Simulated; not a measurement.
# Tm4Tl4, r2SCAN: a self-consistent calculation at fixed positions

Program: an electronic-structure code (development build), plane waves with its own PAW datasets. The cell is strained, with displaced atoms. It was generated, and needn't be a real material.

## Input

Lengths are in Å, energies in eV and positions fractional. Keys for the starting density, mixing and convergence are left out.

```yaml
crystal:
  lattice:
    - [3.779652, -0.070088, -3.77951]
    - [-0.011415, 7.475873, 0.128761]
    - [3.812223, 0.058673, 3.812082]
  atoms:
    - { symbol: Tm, position: [0.995176, 0.265961, 0.499447] }
    - { symbol: Tm, position: [0.000749, 0.734197, 0.496141] }
    - { symbol: Tm, position: [0.506038, 0.256849, 0.974155] }
    - { symbol: Tm, position: [0.512342, 0.76846, 0.010325] }
    - { symbol: Tl, position: [0.010856, 0.017951, 0.956671] }
    - { symbol: Tl, position: [0.008299, 0.519912, 0.993904] }
    - { symbol: Tl, position: [0.501264, 0.013759, 0.514928] }
    - { symbol: Tl, position: [0.515949, 0.503073, 0.507081] }
kpoints:
  mp_grid: { grid: [4, 3, 4], shift: [0.5, 0.0, 0.5] }
magnetization:
  spin_polarized: false
scf:
  occupations: { method: fermi_dirac }
  lower_state_search: standard
hamiltonian:
  pseudopotentials: { kind: paw }
  xc: r2scan
basis:
  ecutwfc: 500
```

## Result

- Free energy: -97526.3449 eV per cell, -12190.7931 eV per atom (its zero depends on the PAW datasets)
- Energy extrapolated to zero smearing: -97525.7250 eV per cell
- Valence electrons: 144
- k-points at the start of the run: 24
- Spin: not polarised

Electrons near each atom are the smooth valence density's integral over a sphere (radii in Å: Tm 1.40, Tl 1.40). The spheres may overlap, only waves up to 11 Å⁻¹ are summed, and the values aren't ionic charges.

| Atom | Electrons |
|---|---|
| Tm 1 | 20.86 |
| Tm 2 | 20.86 |
| Tm 3 | 20.87 |
| Tm 4 | 20.85 |
| Tl 5 | 11.44 |
| Tl 6 | 11.46 |
| Tl 7 | 11.42 |
| Tl 8 | 11.46 |

Long-wave Fourier components of the smooth valence density, as its integral over the cell times exp(-iG·r), in electrons:

| h k l | d, Å | Re | Im |
|---|---|---|---|
| 0 1 0 | 7.473 | -2.72 | -0.76 |
| 0 0 1 | 5.390 | -0.64 | 6.08 |
| 1 0 0 | 5.344 | 0.09 | 2.68 |
| 0 1 1 | 4.418 | 9.86 | 3.33 |
| 1 -1 0 | 4.402 | -5.04 | -1.86 |
| 0 1 -1 | 4.327 | -0.09 | -1.52 |
| 1 1 0 | 4.293 | -5.19 | -0.02 |
| 1 0 1 | 3.796 | -36.3 | -1.13 |
| 1 0 -1 | 3.794 | -36.5 | 0.37 |
| 0 2 0 | 3.736 | -35.6 | -0.26 |
| 1 -1 -1 | 3.431 | -0.40 | -0.30 |
| 1 -1 1 | 3.389 | 6.58 | 2.76 |
| 1 1 1 | 3.380 | -2.56 | 2.21 |
| 1 1 -1 | 3.337 | 3.72 | -1.51 |

This state isn't known to be the ground state.
